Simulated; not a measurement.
# F12Na4Ni4, PBE +U: a self-consistent calculation at fixed positions

Program: an electronic-structure code (development build), plane waves with its own PAW datasets. The cell is strained, with displaced atoms. It was generated, and needn't be a real material.

## Input

Lengths are in Å, energies in eV and positions fractional. Keys for the starting density, mixing and convergence are left out.

```yaml
crystal:
  lattice:
    - [6.126412, -0.012515, 0.156123]
    - [1.542003, -4.947467, 0.164788]
    - [2.872276, 0.178826, -7.082477]
  atoms:
    - { symbol: F, position: [0.059357, 0.149577, 0.752494], spin: 0.0 }
    - { symbol: F, position: [0.585752, 0.130454, 0.758132], spin: 0.0 }
    - { symbol: F, position: [0.422214, 0.84547, 0.25295], spin: 0.0 }
    - { symbol: F, position: [0.909558, 0.855769, 0.25134], spin: 0.0 }
    - { symbol: F, position: [0.345651, 0.754114, 0.927766], spin: 0.0 }
    - { symbol: F, position: [0.835975, 0.771334, 0.944378], spin: 0.0 }
    - { symbol: F, position: [0.463302, 0.252653, 0.450007], spin: 0.0 }
    - { symbol: F, position: [0.954804, 0.226216, 0.466111], spin: 0.0 }
    - { symbol: F, position: [0.172178, 0.250791, 0.041889], spin: 0.0 }
    - { symbol: F, position: [0.638538, 0.25842, 0.056577], spin: 0.0 }
    - { symbol: F, position: [0.051384, 0.737145, 0.547514], spin: 0.0 }
    - { symbol: F, position: [0.529257, 0.750445, 0.578989], spin: 0.0 }
    - { symbol: Na, position: [0.250802, 0.507395, 0.736427], spin: 0.0 }
    - { symbol: Na, position: [0.766637, 0.475043, 0.743059], spin: 0.0 }
    - { symbol: Na, position: [0.245233, 0.510018, 0.248493], spin: 0.0 }
    - { symbol: Na, position: [0.755328, 0.520137, 0.253216], spin: 0.0 }
    - { symbol: Ni, position: [0.985349, 0.989576, 0.00584], spin: 2.0 }
    - { symbol: Ni, position: [0.499536, 0.003451, 0.991775], spin: -2.0 }
    - { symbol: Ni, position: [0.24063, 0.992338, 0.500605], spin: -2.0 }
    - { symbol: Ni, position: [0.748874, 0.003458, 0.502795], spin: -2.0 }
kpoints:
  mp_grid: { grid: [4, 4, 3], shift: [0.5, 0.5, 0.0] }
magnetization:
  spin_polarized: true
scf:
  occupations: { method: gaussian, width: 0.0113 }
hamiltonian:
  pseudopotentials: { kind: paw }
  xc: pbe
  hubbard:
    projectors: all-electron-ortho-atomic
    sites: [{ species: Ni, l: d, u_eff: 4.28 }]
basis:
  ecutwfc: 420
```

## Result

- Free energy: -39010.1747 eV per cell, -1950.5087 eV per atom (its zero depends on the PAW datasets)
- Energy extrapolated to zero smearing: -39010.1747 eV per cell
- Valence electrons: 192
- k-points at the start of the run: 24
- Spin: collinear
- Total spin moment of the cell: about -4.0 μB

Electrons near each atom are the smooth valence density's integral over a sphere (radii in Å: F 0.96, Na 1.40, Ni 1.38). The spheres may overlap, only waves up to 11 Å⁻¹ are summed, and the values aren't ionic charges. The spin moments are the program's own, from other spheres that don't overlap.

| Atom | Electrons | Spin moment, μB |
|---|---|---|
| F 1 | 6.77 | 0.00 |
| F 2 | 6.82 | -0.07 |
| F 3 | 6.77 | -0.06 |
| F 4 | 6.79 | 0.00 |
| F 5 | 6.74 | 0.00 |
| F 6 | 6.80 | 0.01 |
| F 7 | 6.73 | -0.07 |
| F 8 | 6.79 | -0.08 |
| F 9 | 6.75 | -0.01 |
| F 10 | 6.75 | 0.00 |
| F 11 | 6.76 | -0.07 |
| F 12 | 6.73 | -0.06 |
| Na 13 | 8.40 | 0.00 |
| Na 14 | 8.50 | 0.00 |
| Na 15 | 8.40 | 0.00 |
| Na 16 | 8.38 | 0.00 |
| Ni 17 | 17.88 | 1.65 |
| Ni 18 | 18.13 | -1.66 |
| Ni 19 | 17.95 | -1.68 |
| Ni 20 | 17.97 | -1.68 |

Long-wave Fourier components of the smooth valence density, as the integral over the cell of the density times exp(-iG·r), in electrons:

| h k l | d, Å | Re | Im |
|---|---|---|---|
| 0 0 1 | 7.146 | -1.06 | 3.47 |
| 1 0 0 | 5.475 | 0.35 | 1.69 |
| 1 0 1 | 5.344 | -2.57 | 0.99 |
| 0 1 0 | 4.939 | 49.1 | 2.20 |
| 1 1 0 | 4.374 | 3.00 | 4.41 |
| 1 1 1 | 4.195 | -1.87 | 3.95 |
| 0 1 -1 | 4.164 | -3.89 | -1.47 |
| 0 1 1 | 3.970 | 6.62 | 1.19 |
| 1 0 -1 | 3.756 | -2.32 | 2.26 |
| 1 0 2 | 3.631 | 1.27 | -2.75 |
| 0 0 2 | 3.573 | 41.5 | -1.50 |
| 1 1 -1 | 3.393 | -6.63 | 2.25 |
| 1 -1 1 | 3.241 | -1.61 | -5.58 |
| 1 -1 0 | 3.220 | -1.92 | 2.65 |

A later search on this cell and these settings reached a state 1.7 meV per atom lower, so the state above isn't the ground state.
